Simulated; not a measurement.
# Ru12As4, r2SCAN: a self-consistent calculation at fixed positions

Program: an electronic-structure code (development build), plane waves with its own PAW datasets. The cell is a known structure type with other elements put in, then strained and with its atoms displaced. It was generated, and needn't be a real material.

## Input

Lengths are in Å, energies in eV and positions fractional. Keys for the starting density, mixing and convergence are left out.

```yaml
crystal:
  lattice:
    - [-0.006585, -0.029428, 4.689699]
    - [4.739188, -4.764208, 2.368162]
    - [4.764494, 4.782928, -2.381602]
  atoms:
    - { symbol: Ru, position: [0.341692, 0.941428, 0.185139] }
    - { symbol: Ru, position: [0.654964, 0.212388, 0.026884] }
    - { symbol: Ru, position: [0.134641, 0.009113, 0.78882] }
    - { symbol: Ru, position: [0.892941, 0.801709, 0.981258] }
    - { symbol: Ru, position: [0.99539, 0.328119, 0.37795] }
    - { symbol: Ru, position: [0.705988, 0.415052, 0.679632] }
    - { symbol: Ru, position: [0.930547, 0.674446, 0.592988] }
    - { symbol: Ru, position: [0.400976, 0.610434, 0.343231] }
    - { symbol: Ru, position: [0.971784, 0.942251, 0.386396] }
    - { symbol: Ru, position: [0.070516, 0.399065, 0.03325] }
    - { symbol: Ru, position: [0.51068, 0.056028, 0.609031] }
    - { symbol: Ru, position: [0.386203, 0.586969, 0.911213] }
    - { symbol: As, position: [0.526865, 0.234833, 0.314488] }
    - { symbol: As, position: [0.245376, 0.349719, 0.751118] }
    - { symbol: As, position: [0.389968, 0.758787, 0.643496] }
    - { symbol: As, position: [0.790196, 0.674632, 0.258274] }
kpoints:
  mp_grid: { grid: [4, 3, 3], shift: [0.5, 0.5, 0.5] }
magnetization:
  spin_polarized: false
scf:
  occupations: { method: fermi_dirac }
  lower_state_search: "off"
hamiltonian:
  pseudopotentials: { kind: paw }
  xc: r2scan
basis:
  ecutwfc: 500
```

## Result

- Free energy: -90139.6804 eV per cell, -5633.7300 eV per atom (its zero depends on the PAW datasets)
- Energy extrapolated to zero smearing: -90139.4116 eV per cell
- Valence electrons: 252
- k-points at the start of the run: 18
- Spin: not polarised

Electrons near each atom are the smooth valence density's integral over a sphere (radii in Å: Ru 1.40, As 1.40). The spheres may overlap, only waves up to 11 Å⁻¹ are summed, and the values aren't ionic charges.

| Atom | Electrons |
|---|---|
| Ru 1 | 15.47 |
| Ru 2 | 15.53 |
| Ru 3 | 15.44 |
| Ru 4 | 15.26 |
| Ru 5 | 15.55 |
| Ru 6 | 15.72 |
| Ru 7 | 15.92 |
| Ru 8 | 15.78 |
| Ru 9 | 15.79 |
| Ru 10 | 15.56 |
| Ru 11 | 15.46 |
| Ru 12 | 15.96 |
| As 13 | 15.09 |
| As 14 | 15.78 |
| As 15 | 15.71 |
| As 16 | 15.41 |

Long-wave Fourier components of the smooth valence density, as its integral over the cell times exp(-iG·r), in electrons:

| h k l | d, Å | Re | Im |
|---|---|---|---|
| 0 0 1 | 6.738 | -9.02 | 1.51 |
| 0 1 0 | 6.712 | -10.1 | 6.19 |
| 0 1 -1 | 4.758 | -4.93 | -1.52 |
| 0 1 1 | 4.752 | -3.49 | -12.6 |
| 1 1 -1 | 4.228 | -0.95 | 5.86 |
| 1 0 -1 | 4.210 | -12.1 | -2.77 |
| 1 1 0 | 4.201 | 0.91 | 3.60 |
| 1 0 0 | 4.186 | -1.82 | -7.78 |
| 0 0 2 | 3.369 | -16.0 | 2.58 |
| 0 2 0 | 3.356 | -11.3 | 8.15 |
| 1 1 -2 | 3.174 | 10.5 | -3.23 |
| 1 0 -2 | 3.165 | 9.77 | 1.64 |
| 1 2 -1 | 3.164 | 7.05 | -4.72 |
| 1 2 0 | 3.152 | 13.2 | 11.9 |

This state isn't known to be the ground state.
